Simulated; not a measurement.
# N2SGe2OCH10, a composed functional: a self-consistent calculation at fixed positions

Program: an electronic-structure code (development build), plane waves with its own PAW datasets. The system is an isolated atom, molecule or cluster in a periodic box.

## Input

Lengths are in Å, energies in eV and positions fractional. Keys for the starting density, mixing and convergence are left out.

```yaml
crystal:
  lattice:
    - [15.364941, 0.0, 0.0]
    - [0.0, 15.4799, 0.0]
    - [0.0, 0.0, 16.702751]
  atoms:
    - { symbol: "N", position: [0.458782074, 0.624503677, 0.504413191] }
    - { symbol: S, position: [0.578211733, 0.628364199, 0.527046399] }
    - { symbol: Ge, position: [0.574683758, 0.510294595, 0.610692054] }
    - { symbol: O, position: [0.459154219, 0.659537738, 0.425025609] }
    - { symbol: C, position: [0.390572551, 0.6110658, 0.392401672] }
    - { symbol: "N", position: [0.418995974, 0.530230237, 0.36869991] }
    - { symbol: Ge, position: [0.457222816, 0.421072078, 0.576886258] }
    - { symbol: H, position: [0.436110889, 0.668786421, 0.539974896] }
    - { symbol: H, position: [0.565291501, 0.53944276, 0.693035405] }
    - { symbol: H, position: [0.6663083, 0.460950111, 0.605244943] }
    - { symbol: H, position: [0.3336917, 0.615157691, 0.428791798] }
    - { symbol: H, position: [0.369888223, 0.650092179, 0.333572861] }
    - { symbol: H, position: [0.385112985, 0.486330085, 0.404873273] }
    - { symbol: H, position: [0.396473301, 0.513405775, 0.306964595] }
    - { symbol: H, position: [0.374422398, 0.461328308, 0.596465796] }
    - { symbol: H, position: [0.447224325, 0.415191093, 0.482431461] }
    - { symbol: H, position: [0.463608951, 0.331213579, 0.617947404] }
kpoints:
  mp_grid: { grid: [1, 1, 1], shift: [0.0, 0.0, 0.0] }
magnetization:
  spin_polarized: false
scf:
  occupations: { method: gaussian, width: 0.0284 }
  lower_state_search: "off"
hamiltonian:
  pseudopotentials: { kind: paw }
  xc: { exchange: r2scan, correlation: pbe }
basis:
  ecutwfc: 500
```

## Result

- Free energy: -11257.0894 eV per cell, -662.1817 eV per atom (its zero depends on the PAW datasets)
- Energy extrapolated to zero smearing: -11257.0894 eV per cell
- Valence electrons: 64
- k-points at the start of the run: 1
- Spin: not polarised

Electrons near each atom are the smooth valence density's integral over a sphere (radii in Å: N 1.02, S 1.32, Ge 1.40, O 0.95, C 1.06, H 0.66). The spheres may overlap, only waves up to 11 Å⁻¹ are summed, and the values aren't ionic charges.

| Atom | Electrons |
|---|---|
| N 1 | 5.32 |
| S 2 | 5.39 |
| Ge 3 | 13.42 |
| O 4 | 5.97 |
| C 5 | 5.02 |
| N 6 | 5.49 |
| Ge 7 | 13.54 |
| H 8 | 1.07 |
| H 9 | 0.75 |
| H 10 | 0.66 |
| H 11 | 0.94 |
| H 12 | 0.79 |
| H 13 | 0.93 |
| H 14 | 0.81 |
| H 15 | 0.75 |
| H 16 | 0.67 |
| H 17 | 0.68 |

Long-wave Fourier components of the smooth valence density, as its integral over the cell times exp(-iG·r), in electrons:

| h k l | d, Å | Re | Im |
|---|---|---|---|
| 0 0 1 | 16.703 | -52.4 | 7.66 |
| 0 1 0 | 15.480 | -52.3 | 11.2 |
| 1 0 0 | 15.365 | -56.1 | -5.32 |
| 0 1 1 | 11.354 | 49.6 | -18.0 |
| 0 1 -1 | 11.354 | 34.6 | -1.50 |
| 1 0 1 | 11.308 | 37.5 | -3.24 |
| 1 0 -1 | 11.308 | 54.8 | 11.7 |
| 1 1 0 | 10.905 | 46.7 | -6.03 |
| 1 -1 0 | 10.905 | 44.6 | 12.5 |
| 1 1 1 | 9.131 | -36.3 | 9.36 |
| 1 1 -1 | 9.131 | -38.6 | 1.69 |
| 1 -1 1 | 9.131 | -22.4 | 1.04 |
| 1 -1 -1 | 9.131 | -50.6 | -22.6 |
| 0 0 2 | 8.351 | 24.9 | -13.2 |

This state isn't known to be the ground state.
